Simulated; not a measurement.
# Co2Ge2Nd2, PBE +U: a self-consistent calculation at fixed positions

Program: an electronic-structure code (development build), plane waves with its own PAW datasets. The cell is a known structure type with other elements put in, then strained and with its atoms displaced. It was generated, and needn't be a real material.

## Input

Lengths are in Å, energies in eV and positions fractional. Keys for the starting density, mixing and convergence are left out.

```yaml
crystal:
  lattice:
    - [4.300264, -0.087237, 0.059342]
    - [-0.087237, 4.160816, 0.056201]
    - [0.09806, 0.09287, 6.799478]
  atoms:
    - { symbol: Co, position: [0.002113, 0.000298, 0.00079], spin: 3.0 }
    - { symbol: Co, position: [0.495743, 0.483066, 0.000751], spin: -3.0 }
    - { symbol: Ge, position: [0.026798, 0.507523, 0.827148], spin: 0.0 }
    - { symbol: Ge, position: [0.491752, 0.994864, 0.17061], spin: 0.0 }
    - { symbol: Nd, position: [0.992333, 0.47934, 0.321772], spin: 3.0 }
    - { symbol: Nd, position: [0.512778, 0.002291, 0.681807], spin: -3.0 }
kpoints:
  mp_grid: { grid: [4, 4, 3], shift: [0.5, 0.5, 0.0] }
magnetization:
  spin_polarized: true
scf:
  occupations: { method: gaussian, width: 0.2478 }
hamiltonian:
  pseudopotentials: { kind: paw }
  xc: pbe
  hubbard:
    projectors: all-electron-ortho-atomic
    sites: [{ species: Nd, l: f, u_eff: 7.11 }]
basis:
  ecutwfc: 420
```

## Result

- Free energy: -33506.1000 eV per cell, -5584.3500 eV per atom (its zero depends on the PAW datasets)
- Energy extrapolated to zero smearing: -33506.0387 eV per cell
- Valence electrons: 90
- k-points at the start of the run: 24
- Spin: collinear
- Total spin moment of the cell: about -5.3 μB

Electrons near each atom are the smooth valence density's integral over a sphere (radii in Å: Co 1.39, Ge 1.40, Nd 1.40). The spheres may overlap, only waves up to 11 Å⁻¹ are summed, and the values aren't ionic charges. The spin moments are the program's own, from other spheres that don't overlap.

| Atom | Electrons | Spin moment, μB |
|---|---|---|
| Co 1 | 16.85 | 0.71 |
| Co 2 | 16.87 | 0.69 |
| Ge 3 | 13.25 | 0.01 |
| Ge 4 | 13.26 | 0.01 |
| Nd 5 | 11.49 | -3.09 |
| Nd 6 | 11.50 | -3.08 |

Long-wave Fourier components of the smooth valence density, as its integral over the cell times exp(-iG·r), in electrons:

| h k l | d, Å | Re | Im |
|---|---|---|---|
| 0 0 1 | 6.795 | 34.1 | 0.04 |
| 1 0 0 | 4.296 | -0.13 | -1.94 |
| 0 1 0 | 4.157 | 0.16 | -1.95 |
| 1 0 1 | 3.680 | 0.50 | 2.10 |
| 0 1 1 | 3.591 | -0.63 | -5.10 |
| 1 0 -1 | 3.584 | -1.22 | -6.39 |
| 0 1 -1 | 3.503 | 1.30 | 4.00 |
| 0 0 2 | 3.398 | 5.42 | -0.21 |
| 1 -1 0 | 3.052 | -7.20 | 0.80 |
| 1 1 0 | 2.927 | -6.37 | 2.22 |
| 1 -1 1 | 2.784 | 19.4 | -1.22 |
| 1 -1 -1 | 2.784 | 21.6 | -0.85 |
| 1 1 1 | 2.728 | 16.4 | 2.05 |
| 1 0 2 | 2.704 | 1.03 | 23.7 |

This state isn't known to be the ground state. An open f shell has many self-consistent states, and a run often ends in a higher one.
